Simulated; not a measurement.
# B4O2, a composed functional: a self-consistent calculation at fixed positions

Program: an electronic-structure code (development build), plane waves with its own PAW datasets. The cell matches entry 1510794 of the Crystallography Open Database, at 0.986 times its volume per atom.

## Input

Lengths are in Å, energies in eV and positions fractional. Keys for the starting density, mixing and convergence are left out.

```yaml
crystal:
  lattice:
    - [2.865092, 0.0, 0.0]
    - [-1.432546, 2.481246, 0.0]
    - [0.0, 0.0, 7.017934]
  atoms:
    - { symbol: B, position: [0.0, 0.0, 0.38] }
    - { symbol: B, position: [0.0, 0.0, 0.62] }
    - { symbol: B, position: [0.6667, 0.3333, 0.023] }
    - { symbol: B, position: [0.3333, 0.6667, 0.977] }
    - { symbol: O, position: [0.6667, 0.3333, 0.306] }
    - { symbol: O, position: [0.3333, 0.6667, 0.694] }
kpoints:
  mp_grid: { grid: [4, 4, 2], shift: [0, 0, 0] }
magnetization:
  spin_polarized: false
scf:
  occupations: { method: gaussian, width: 0.0236 }
hamiltonian:
  pseudopotentials: { kind: paw }
  xc:
    exchange: pbe
    correlation: pbe
    exx: { coeff: 0.225, omega: 0.326 }
basis:
  ecutwfc: 420
```

## Result

The hybrid ran on the mesh above. Its free energy and density were then corrected to a 7×7×3 mesh, by adding the change that a PBE run showed between the two meshes.

- Free energy: -1753.7502 eV per cell, -292.2917 eV per atom (its zero depends on the PAW datasets)
- Valence electrons: 24
- k-points at the start of the run: 14
- Spin: not polarised

Electrons near each atom are the smooth valence density's integral over a sphere (radii in Å: B 1.15, O 0.95). The spheres may overlap, only waves up to 11 Å⁻¹ are summed, and the values aren't ionic charges.

| Atom | Electrons |
|---|---|
| B 1 | 3.01 |
| B 2 | 3.01 |
| B 3 | 3.24 |
| B 4 | 3.24 |
| O 5 | 5.69 |
| O 6 | 5.69 |

Long-wave Fourier components of the smooth valence density, as its integral over the cell times exp(-iG·r), in electrons:

| h k l | d, Å | Re | Im |
|---|---|---|---|
| 0 0 1 | 7.018 | -2.26 | 0.00 |
| 0 0 2 | 3.509 | -3.14 | 0.00 |
| 0 1 0 | 2.481 | -2.94 | 0.00 |
| 1 0 0 | 2.481 | -2.94 | 0.00 |
| 1 -1 0 | 2.481 | -2.97 | 0.00 |
| 1 0 1 | 2.339 | 5.25 | 0.00 |
| 1 0 -1 | 2.339 | -6.75 | 0.00 |
| 0 1 1 | 2.339 | -6.75 | 0.00 |
| 0 1 -1 | 2.339 | 5.25 | 0.00 |
| 1 -1 1 | 2.339 | -6.79 | 0.00 |
| 1 -1 -1 | 2.339 | 5.22 | 0.00 |
| 0 0 3 | 2.339 | 8.57 | 0.00 |
| 0 1 2 | 2.026 | 5.52 | 0.00 |
| 0 1 -2 | 2.026 | -1.17 | 0.00 |

This state isn't known to be the ground state.
